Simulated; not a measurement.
# Zn2SrCr2, PBE: a self-consistent calculation at fixed positions

Program: an electronic-structure code (development build), plane waves with its own PAW datasets. The cell is a known structure type with other elements put in, then strained and with its atoms displaced. It was generated, and needn't be a real material.

## Input

Lengths are in Å, energies in eV and positions fractional. Keys for the starting density, mixing and convergence are left out.

```yaml
crystal:
  lattice:
    - [2.040123, 3.56324, 0.006704]
    - [-2.063123, 3.576519, -0.000828]
    - [0.012914, 0.005817, 7.088992]
  atoms:
    - { symbol: Zn, position: [0.366428, 0.317125, 0.644339] }
    - { symbol: Zn, position: [0.683739, 0.655421, 0.392139] }
    - { symbol: Sr, position: [0.951468, 0.036031, 0.999776] }
    - { symbol: Cr, position: [0.321167, 0.309549, 0.301667] }
    - { symbol: Cr, position: [0.706323, 0.652015, 0.73064] }
kpoints:
  mp_grid: { grid: [5, 5, 3], shift: [0.0, 0.0, 0.5] }
magnetization:
  spin_polarized: false
scf:
  occupations: { method: fermi_dirac }
  lower_state_search: "off"
hamiltonian:
  pseudopotentials: { kind: paw }
  xc: pbe
basis:
  ecutwfc: 420
```

## Result

- Free energy: -16930.8498 eV per cell, -3386.1700 eV per atom (its zero depends on the PAW datasets)
- Energy extrapolated to zero smearing: -16930.6127 eV per cell
- Valence electrons: 62
- k-points at the start of the run: 38
- Spin: not polarised

Electrons near each atom are the smooth valence density's integral over a sphere (radii in Å: Zn 1.40, Sr 1.40, Cr 1.40). The spheres may overlap, only waves up to 11 Å⁻¹ are summed, and the values aren't ionic charges.

| Atom | Electrons |
|---|---|
| Zn 1 | 11.52 |
| Zn 2 | 11.51 |
| Sr 3 | 8.16 |
| Cr 4 | 13.18 |
| Cr 5 | 13.25 |

Long-wave Fourier components of the smooth valence density, as its integral over the cell times exp(-iG·r), in electrons:

| h k l | d, Å | Re | Im |
|---|---|---|---|
| 0 0 1 | 7.089 | -12.8 | 2.39 |
| 1 1 0 | 3.570 | -16.6 | 0.57 |
| 0 1 0 | 3.567 | -13.2 | -3.19 |
| 1 0 0 | 3.548 | -11.8 | 3.87 |
| 0 0 2 | 3.545 | -13.0 | 3.83 |
| 1 1 1 | 3.191 | 16.8 | 0.22 |
| 0 1 -1 | 3.190 | 18.2 | 2.04 |
| 1 1 -1 | 3.186 | 10.2 | -0.46 |
| 0 1 1 | 3.184 | 6.96 | -1.86 |
| 1 0 1 | 3.178 | 5.18 | -0.10 |
| 1 0 -1 | 3.167 | 20.0 | 1.95 |
| 0 1 -2 | 2.517 | 16.9 | 3.53 |
| 1 1 2 | 2.517 | 20.6 | -4.41 |
| 1 1 -2 | 2.513 | 5.33 | 1.77 |

This state isn't known to be the ground state.
